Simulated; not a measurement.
# Ba2Cu2Sb2F2, PBEsol with spin-orbit coupling: a self-consistent calculation at fixed positions

Program: an electronic-structure code (development build), plane waves with its own PAW datasets. The cell is a known structure type with other elements put in, at an estimated volume. It was generated, and needn't be a real material.

## Input

Lengths are in Å, energies in eV and positions fractional. Keys for the starting density, mixing and convergence are left out.

```yaml
crystal:
  lattice:
    - [4.4089, 0.0, 0.0]
    - [0.0, 4.4089, 0.0]
    - [0.0, 0.0, 9.37777]
  atoms:
    - { symbol: Ba, position: [0.25, 0.25, 0.35865] }
    - { symbol: Ba, position: [0.75, 0.75, 0.64135] }
    - { symbol: Cu, position: [0.25, 0.75, 0.0], spin: 1, spin_axis: [0.0, 0.0, 1.0] }
    - { symbol: Cu, position: [0.75, 0.25, 0.0], spin: 1, spin_axis: [0.0, 0.0, 1.0] }
    - { symbol: Sb, position: [0.25, 0.25, 0.81486] }
    - { symbol: Sb, position: [0.75, 0.75, 0.18514] }
    - { symbol: F, position: [0.25, 0.75, 0.5] }
    - { symbol: F, position: [0.75, 0.25, 0.5] }
kpoints:
  mp_grid: { grid: [4, 4, 2], shift: [0.0, 0.0, 0.0] }
magnetization:
  noncollinear: true
  spin_orbit: true
scf:
  occupations: { method: fermi_dirac, width: 0.036 }
hamiltonian:
  pseudopotentials: { kind: paw_fr }
  xc: pbesol
basis:
  ecutwfc: 420
```

## Result

- Free energy: -39341.7802 eV per cell, -4917.7225 eV per atom (its zero depends on the PAW datasets)
- Energy extrapolated to zero smearing: -39341.7722 eV per cell
- Valence electrons: 102
- k-points at the start of the run: 12
- Spin: spinor wavefunctions, with every site's spin moment under 0.01 μB

Electrons near each atom are the smooth valence density's integral over a sphere (radii in Å: Ba 1.40, Cu 1.40, Sb 1.40, F 0.96). The spheres may overlap, only waves up to 11 Å⁻¹ are summed, and the values aren't ionic charges.

| Atom | Electrons |
|---|---|
| Ba 1 | 7.40 |
| Ba 2 | 7.40 |
| Cu 3 | 18.25 |
| Cu 4 | 18.25 |
| Sb 5 | 13.08 |
| Sb 6 | 13.08 |
| F 7 | 6.71 |
| F 8 | 6.71 |

Long-wave Fourier components of the smooth valence density, as its integral over the cell times exp(-iG·r), in electrons:

| h k l | d, Å | Re | Im |
|---|---|---|---|
| 0 0 1 | 9.378 | 23.3 | 0.00 |
| 0 0 2 | 4.689 | 27.8 | 0.00 |
| 0 1 1 | 3.990 | 11.9 | 0.00 |
| 0 1 -1 | 3.990 | -11.9 | 0.00 |
| 1 0 1 | 3.990 | 11.9 | 0.00 |
| 1 0 -1 | 3.990 | -11.9 | 0.00 |
| 0 1 2 | 3.212 | 21.1 | 0.00 |
| 0 1 -2 | 3.212 | -21.1 | 0.00 |
| 1 0 2 | 3.212 | 21.1 | 0.00 |
| 1 0 -2 | 3.212 | -21.1 | 0.00 |
| 0 0 3 | 3.126 | 7.70 | 0.00 |
| 1 1 0 | 3.118 | 15.1 | 0.00 |
| 1 -1 0 | 3.118 | -15.1 | 0.00 |
| 1 1 1 | 2.958 | 15.3 | 0.00 |

This state isn't known to be the ground state.
